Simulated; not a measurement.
# Sr3Sb4Li4, revPBE: a self-consistent calculation at fixed positions

Program: an electronic-structure code (development build), plane waves with its own PAW datasets. The cell is strained, with displaced atoms. It was generated, and needn't be a real material.

## Input

Lengths are in Å, energies in eV and positions fractional. Keys for the starting density, mixing and convergence are left out.

```yaml
crystal:
  lattice:
    - [-0.008265, 4.777023, -0.01222]
    - [-0.036066, -0.018781, 7.37726]
    - [7.776842, 2.384488, -3.732826]
  atoms:
    - { symbol: Sr, position: [0.390787, 0.002017, 0.017762] }
    - { symbol: Sb, position: [0.118222, 0.306193, 0.006872] }
    - { symbol: Sb, position: [0.019048, 0.715247, 0.982548] }
    - { symbol: Sb, position: [0.297269, 0.217579, 0.36779] }
    - { symbol: Sb, position: [0.710085, 0.826718, 0.60839] }
    - { symbol: Sr, position: [0.350847, 0.573149, 0.226316] }
    - { symbol: Sr, position: [0.569221, 0.396379, 0.722632] }
    - { symbol: Li, position: [0.823176, 0.344325, 0.355347] }
    - { symbol: Li, position: [0.195795, 0.013414, 0.646502] }
    - { symbol: Li, position: [0.850138, 0.988979, 0.393646] }
    - { symbol: Li, position: [0.174941, 0.653024, 0.651907] }
kpoints:
  mp_grid: { grid: [4, 3, 3], shift: [0.5, 0.0, 0.0] }
magnetization:
  spin_polarized: false
scf:
  occupations: { method: gaussian, width: 0.1051 }
  lower_state_search: "off"
hamiltonian:
  pseudopotentials: { kind: paw }
  xc: revpbe
basis:
  ecutwfc: 420
```

## Result

- Free energy: -37435.0903 eV per cell, -3403.1900 eV per atom (its zero depends on the PAW datasets)
- Energy extrapolated to zero smearing: -37435.0901 eV per cell
- Valence electrons: 102
- k-points at the start of the run: 18
- Spin: not polarised

Electrons near each atom are the smooth valence density's integral over a sphere (radii in Å: Sr 1.40, Sb 1.40, Li 1.40). The spheres may overlap, only waves up to 11 Å⁻¹ are summed, and the values aren't ionic charges.

| Atom | Electrons |
|---|---|
| Sr 1 | 8.37 |
| Sb 2 | 13.37 |
| Sb 3 | 13.24 |
| Sb 4 | 13.33 |
| Sb 5 | 13.23 |
| Sr 6 | 8.18 |
| Sr 7 | 8.07 |
| Li 8 | 2.87 |
| Li 9 | 2.71 |
| Li 10 | 2.72 |
| Li 11 | 2.78 |

Long-wave Fourier components of the smooth valence density, as its integral over the cell times exp(-iG·r), in electrons:

| h k l | d, Å | Re | Im |
|---|---|---|---|
| 0 0 1 | 7.763 | 8.76 | -1.04 |
| 0 1 -1 | 6.689 | 6.08 | -0.71 |
| 0 1 0 | 6.638 | -1.95 | -2.21 |
| 1 0 0 | 4.570 | 2.64 | -16.5 |
| 1 0 1 | 4.561 | -1.01 | -16.5 |
| 0 1 -2 | 4.256 | -8.51 | 5.16 |
| 0 1 1 | 4.217 | -19.4 | 2.90 |
| 1 -1 1 | 4.019 | -10.4 | -5.03 |
| 1 1 0 | 4.000 | -22.2 | 9.52 |
| 0 0 2 | 3.881 | 15.6 | -3.38 |
| 0 2 -1 | 3.688 | 11.7 | -3.82 |
| 1 -1 2 | 3.573 | 5.93 | -0.75 |
| 1 1 -1 | 3.568 | -0.92 | -2.68 |
| 1 -1 0 | 3.566 | 14.5 | -1.46 |

This state isn't known to be the ground state.
